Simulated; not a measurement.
# Be2Fe2O6, a composed functional: a self-consistent calculation at fixed positions

Program: an electronic-structure code (development build), plane waves with its own PAW datasets. The cell is a known structure type with other elements put in, then strained and with its atoms displaced. It was generated, and needn't be a real material.

## Input

Lengths are in Å, energies in eV and positions fractional. Keys for the starting density, mixing and convergence are left out.

```yaml
crystal:
  lattice:
    - [2.264448, 4.146351, 0.022545]
    - [-2.517661, 4.292544, 0.058169]
    - [-2.465913, 1.522293, 4.576994]
  atoms:
    - { symbol: Be, position: [0.349204, 0.282276, 0.069143] }
    - { symbol: Be, position: [0.66068, 0.702954, 0.938366] }
    - { symbol: Fe, position: [0.144038, 0.725418, 0.427318] }
    - { symbol: Fe, position: [0.860436, 0.281765, 0.577666] }
    - { symbol: O, position: [0.547906, 0.18143, 0.752243] }
    - { symbol: O, position: [0.282838, 0.78257, 0.767947] }
    - { symbol: O, position: [0.933572, 0.502503, 0.755621] }
    - { symbol: O, position: [0.455553, 0.806177, 0.247819] }
    - { symbol: O, position: [0.730629, 0.208248, 0.22855] }
    - { symbol: O, position: [0.071309, 0.476218, 0.239561] }
kpoints:
  mp_grid: { grid: [3, 3, 2], shift: [0, 0, 0] }
magnetization:
  spin_polarized: false
scf:
  occupations: { method: fermi_dirac }
hamiltonian:
  pseudopotentials: { kind: paw }
  xc:
    exchange: pbe
    correlation: pbe
    exx: { coeff: 0.177, omega: 0.282 }
basis:
  ecutwfc: 420
```

## Result

The hybrid ran on the mesh above. Its free energy and density were then corrected to a 5×5×4 mesh, by adding the change that a PBE run showed between the two meshes.

- Free energy: -12543.3088 eV per cell, -1254.3309 eV per atom (its zero depends on the PAW datasets)
- Valence electrons: 72
- k-points at the start of the run: 10
- Spin: not polarised

Electrons near each atom are the smooth valence density's integral over a sphere (radii in Å: Be 1.31, Fe 1.40, O 0.95). The spheres may overlap, only waves up to 11 Å⁻¹ are summed, and the values aren't ionic charges.

| Atom | Electrons |
|---|---|
| Be 1 | 2.67 |
| Be 2 | 2.65 |
| Fe 3 | 16.09 |
| Fe 4 | 16.11 |
| O 5 | 5.64 |
| O 6 | 5.62 |
| O 7 | 5.65 |
| O 8 | 5.67 |
| O 9 | 5.62 |
| O 10 | 5.64 |

Long-wave Fourier components of the smooth valence density, as its integral over the cell times exp(-iG·r), in electrons:

| h k l | d, Å | Re | Im |
|---|---|---|---|
| 0 0 1 | 4.545 | -20.0 | 0.34 |
| 0 1 1 | 4.097 | 13.0 | -0.73 |
| 1 1 0 | 4.005 | 14.3 | -1.29 |
| 1 0 0 | 3.880 | 12.8 | -0.20 |
| 1 1 1 | 3.614 | -8.19 | 0.27 |
| 0 1 0 | 3.582 | -8.35 | -0.31 |
| 1 0 -1 | 3.487 | -7.61 | 0.37 |
| 0 1 2 | 2.692 | -18.1 | 1.52 |
| 1 1 -1 | 2.627 | -17.1 | 0.55 |
| 1 0 1 | 2.604 | -17.0 | 0.39 |
| 1 2 1 | 2.487 | 9.48 | -2.08 |
| 1 -1 -1 | 2.388 | 8.50 | 1.25 |
| 2 1 0 | 2.360 | 9.04 | -0.96 |
| 1 1 2 | 2.309 | -2.50 | 0.81 |

This state isn't known to be the ground state.
